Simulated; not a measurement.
# NaLi5Ga4, a composed functional: a self-consistent calculation at fixed positions

Program: an electronic-structure code (development build), plane waves with its own PAW datasets. The cell is a known structure type with other elements put in, then strained and with its atoms displaced. It was generated, and needn't be a real material.

## Input

Lengths are in Å, energies in eV and positions fractional. Keys for the starting density, mixing and convergence are left out.

```yaml
crystal:
  lattice:
    - [4.367505, -0.146558, -0.035077]
    - [-2.310675, 4.025041, 0.032426]
    - [-2.304802, 1.429125, 9.840953]
  atoms:
    - { symbol: Na, position: [0.504246, 0.496979, 0.491959] }
    - { symbol: Li, position: [0.542763, 0.371879, 0.768712] }
    - { symbol: Li, position: [0.942676, 0.052689, 0.81618] }
    - { symbol: Ga, position: [0.770217, 0.241, 0.313025] }
    - { symbol: Ga, position: [0.693418, 0.349183, 0.034131] }
    - { symbol: Li, position: [0.887741, 0.160693, 0.563905] }
    - { symbol: Ga, position: [0.223106, 0.804869, 0.657266] }
    - { symbol: Li, position: [0.057073, 0.921379, 0.182511] }
    - { symbol: Ga, position: [0.312717, 0.654398, 0.936237] }
    - { symbol: Li, position: [0.143256, 0.868487, 0.421102] }
kpoints:
  mp_grid: { grid: [5, 5, 2], shift: [0.0, 0.5, 0.5] }
magnetization:
  spin_polarized: false
scf:
  occupations: { method: fermi_dirac, width: 0.075 }
  lower_state_search: "off"
hamiltonian:
  pseudopotentials: { kind: paw }
  xc:
    exchange: { pbe: { weight: 1.0, kappa: 1.287, mu: 0.1701 } }
    correlation: lyp
basis:
  ecutwfc: 420
```

## Result

- Free energy: -17555.1912 eV per cell, -1755.5191 eV per atom (its zero depends on the PAW datasets)
- Energy extrapolated to zero smearing: -17555.1585 eV per cell
- Valence electrons: 76
- k-points at the start of the run: 25
- Spin: not polarised

Electrons near each atom are the smooth valence density's integral over a sphere (radii in Å: Na 1.40, Li 1.40, Ga 1.40). The spheres may overlap, only waves up to 11 Å⁻¹ are summed, and the values aren't ionic charges.

| Atom | Electrons |
|---|---|
| Na 1 | 8.48 |
| Li 2 | 2.82 |
| Li 3 | 2.69 |
| Ga 4 | 11.93 |
| Ga 5 | 11.95 |
| Li 6 | 2.93 |
| Ga 7 | 12.06 |
| Li 8 | 2.54 |
| Ga 9 | 11.95 |
| Li 10 | 2.96 |

Long-wave Fourier components of the smooth valence density, as its integral over the cell times exp(-iG·r), in electrons:

| h k l | d, Å | Re | Im |
|---|---|---|---|
| 0 0 1 | 9.817 | 0.89 | 3.25 |
| 0 0 2 | 4.909 | 10.9 | 2.61 |
| 0 1 0 | 3.907 | -10.1 | -2.04 |
| 1 -1 -1 | 3.901 | -5.41 | -0.21 |
| 0 1 1 | 3.817 | -25.0 | -1.12 |
| 1 -1 0 | 3.778 | -19.6 | -5.46 |
| 1 0 0 | 3.681 | -6.84 | 0.61 |
| 1 0 -1 | 3.611 | -22.4 | 4.41 |
| 1 -1 -2 | 3.490 | 18.7 | 0.32 |
| 0 1 -1 | 3.467 | 10.6 | -1.53 |
| 1 0 1 | 3.303 | 16.6 | 0.26 |
| 0 1 2 | 3.288 | -11.6 | -2.45 |
| 0 0 3 | 3.272 | 17.2 | 5.42 |
| 1 -1 1 | 3.241 | -8.54 | 3.11 |

This state isn't known to be the ground state.
